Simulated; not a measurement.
# Sn6Ni4La2, PBE: a self-consistent calculation at fixed positions

Program: an electronic-structure code (development build), plane waves with its own PAW datasets. The cell is a known structure type with other elements put in, then strained and with its atoms displaced. It was generated, and needn't be a real material.

## Input

Lengths are in Å, energies in eV and positions fractional. Keys for the starting density, mixing and convergence are left out.

```yaml
crystal:
  lattice:
    - [5.706685, 4.442252, -0.034562]
    - [5.536191, -4.220853, 0.150859]
    - [-0.05873, 0.121596, -5.638229]
  atoms:
    - { symbol: Sn, position: [0.460549, 0.951582, 0.76396] }
    - { symbol: Sn, position: [0.602466, 0.986898, 0.239695] }
    - { symbol: Sn, position: [0.90516, 0.456687, 0.26001] }
    - { symbol: Sn, position: [0.077154, 0.487774, 0.727245] }
    - { symbol: Ni, position: [0.179381, 0.239768, 0.023792] }
    - { symbol: Ni, position: [0.811753, 0.843379, 0.505667] }
    - { symbol: Ni, position: [0.799838, 0.787648, 0.948862] }
    - { symbol: Ni, position: [0.207364, 0.211079, 0.577595] }
    - { symbol: Sn, position: [0.074534, 0.928595, 0.73238] }
    - { symbol: Sn, position: [0.96115, 0.038296, 0.164679] }
    - { symbol: La, position: [0.620358, 0.313541, 0.776397] }
    - { symbol: La, position: [0.355211, 0.679689, 0.281098] }
kpoints:
  mp_grid: { grid: [3, 3, 3], shift: [0.0, 0.5, 0.0] }
magnetization:
  spin_polarized: false
scf:
  occupations: { method: fermi_dirac }
  lower_state_search: "off"
hamiltonian:
  pseudopotentials: { kind: paw }
  xc: pbe
basis:
  ecutwfc: 420
```

## Result

- Free energy: -72002.6915 eV per cell, -6000.2243 eV per atom (its zero depends on the PAW datasets)
- Energy extrapolated to zero smearing: -72002.5519 eV per cell
- Valence electrons: 178
- k-points at the start of the run: 14
- Spin: not polarised

Electrons near each atom are the smooth valence density's integral over a sphere (radii in Å: Sn 1.40, Ni 1.38, La 1.40). The spheres may overlap, only waves up to 11 Å⁻¹ are summed, and the values aren't ionic charges.

| Atom | Electrons |
|---|---|
| Sn 1 | 12.44 |
| Sn 2 | 12.63 |
| Sn 3 | 12.28 |
| Sn 4 | 12.69 |
| Ni 5 | 17.72 |
| Ni 6 | 17.84 |
| Ni 7 | 17.77 |
| Ni 8 | 18.05 |
| Sn 9 | 12.50 |
| Sn 10 | 12.54 |
| La 11 | 8.17 |
| La 12 | 8.18 |

Long-wave Fourier components of the smooth valence density, as its integral over the cell times exp(-iG·r), in electrons:

| h k l | d, Å | Re | Im |
|---|---|---|---|
| 1 0 0 | 6.991 | 34.1 | 2.24 |
| 0 1 0 | 6.726 | 34.5 | -0.09 |
| 0 0 1 | 5.633 | 4.72 | 12.6 |
| 1 1 0 | 5.617 | -52.2 | 3.27 |
| 1 0 1 | 4.433 | 19.5 | 4.37 |
| 0 1 -1 | 4.422 | 0.25 | -7.22 |
| 1 0 -1 | 4.341 | -14.4 | 1.83 |
| 1 -1 0 | 4.326 | 34.4 | 14.1 |
| 0 1 1 | 4.222 | 0.28 | -0.61 |
| 1 1 -1 | 4.022 | 4.00 | 5.07 |
| 1 1 1 | 3.934 | -5.95 | -15.6 |
| 1 -1 1 | 3.506 | 22.7 | 10.1 |
| 2 0 0 | 3.496 | -12.2 | -6.83 |
| 2 1 0 | 3.488 | -35.9 | -1.22 |

This state isn't known to be the ground state.
